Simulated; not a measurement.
# Ca3NP, r2SCAN: a self-consistent calculation at fixed positions

Program: an electronic-structure code (development build), plane waves with its own PAW datasets. The cell matches entry 1527232 of the Crystallography Open Database, at 1.001 times its volume per atom.

## Input

Lengths are in Å, energies in eV and positions fractional. Keys for the starting density, mixing and convergence are left out.

```yaml
crystal:
  lattice:
    - [4.731899, 0.0, 0.0]
    - [0.0, 4.731899, 0.0]
    - [0.0, 0.0, 4.731899]
  atoms:
    - { symbol: Ca, position: [0.0, 0.5, 0.5] }
    - { symbol: Ca, position: [0.5, 0.0, 0.5] }
    - { symbol: Ca, position: [0.5, 0.5, 0.0] }
    - { symbol: "N", position: [0.5, 0.5, 0.5] }
    - { symbol: P, position: [0.0, 0.0, 0.0] }
kpoints:
  mp_grid: { grid: [4, 4, 4], shift: [0.5, 0.5, 0.5] }
magnetization:
  spin_polarized: false
scf:
  occupations: { method: cold, width: 0.1255 }
  lower_state_search: "off"
hamiltonian:
  pseudopotentials: { kind: paw }
  xc: r2scan
basis:
  ecutwfc: 500
```

## Result

- Free energy: -6615.0943 eV per cell, -1323.0189 eV per atom (its zero depends on the PAW datasets)
- Energy extrapolated to zero smearing: -6615.0943 eV per cell
- Valence electrons: 40
- k-points at the start of the run: 4
- Spin: not polarised

Electrons near each atom are the smooth valence density's integral over a sphere (radii in Å: Ca 1.40, N 1.02, P 1.39). The spheres may overlap, only waves up to 11 Å⁻¹ are summed, and the values aren't ionic charges.

| Atom | Electrons |
|---|---|
| Ca 1 | 8.55 |
| Ca 2 | 8.55 |
| Ca 3 | 8.55 |
| N 4 | 4.87 |
| P 5 | 4.31 |

Long-wave Fourier components of the smooth valence density, as its integral over the cell times exp(-iG·r), in electrons:

| h k l | d, Å | Re | Im |
|---|---|---|---|
| 0 0 1 | 4.732 | -8.63 | 0.00 |
| 0 1 0 | 4.732 | -8.63 | 0.00 |
| 1 0 0 | 4.732 | -8.63 | 0.00 |
| 0 1 1 | 3.346 | 0.18 | 0.00 |
| 0 1 -1 | 3.346 | 0.18 | 0.00 |
| 1 0 1 | 3.346 | 0.18 | 0.00 |
| 1 0 -1 | 3.346 | 0.18 | 0.00 |
| 1 1 0 | 3.346 | 0.18 | 0.00 |
| 1 -1 0 | 3.346 | 0.18 | 0.00 |
| 1 1 1 | 2.732 | 13.7 | 0.00 |
| 1 1 -1 | 2.732 | 13.7 | 0.00 |
| 1 -1 1 | 2.732 | 13.7 | 0.00 |
| 1 -1 -1 | 2.732 | 13.7 | 0.00 |
| 0 0 2 | 2.366 | 16.9 | 0.00 |

This state isn't known to be the ground state.
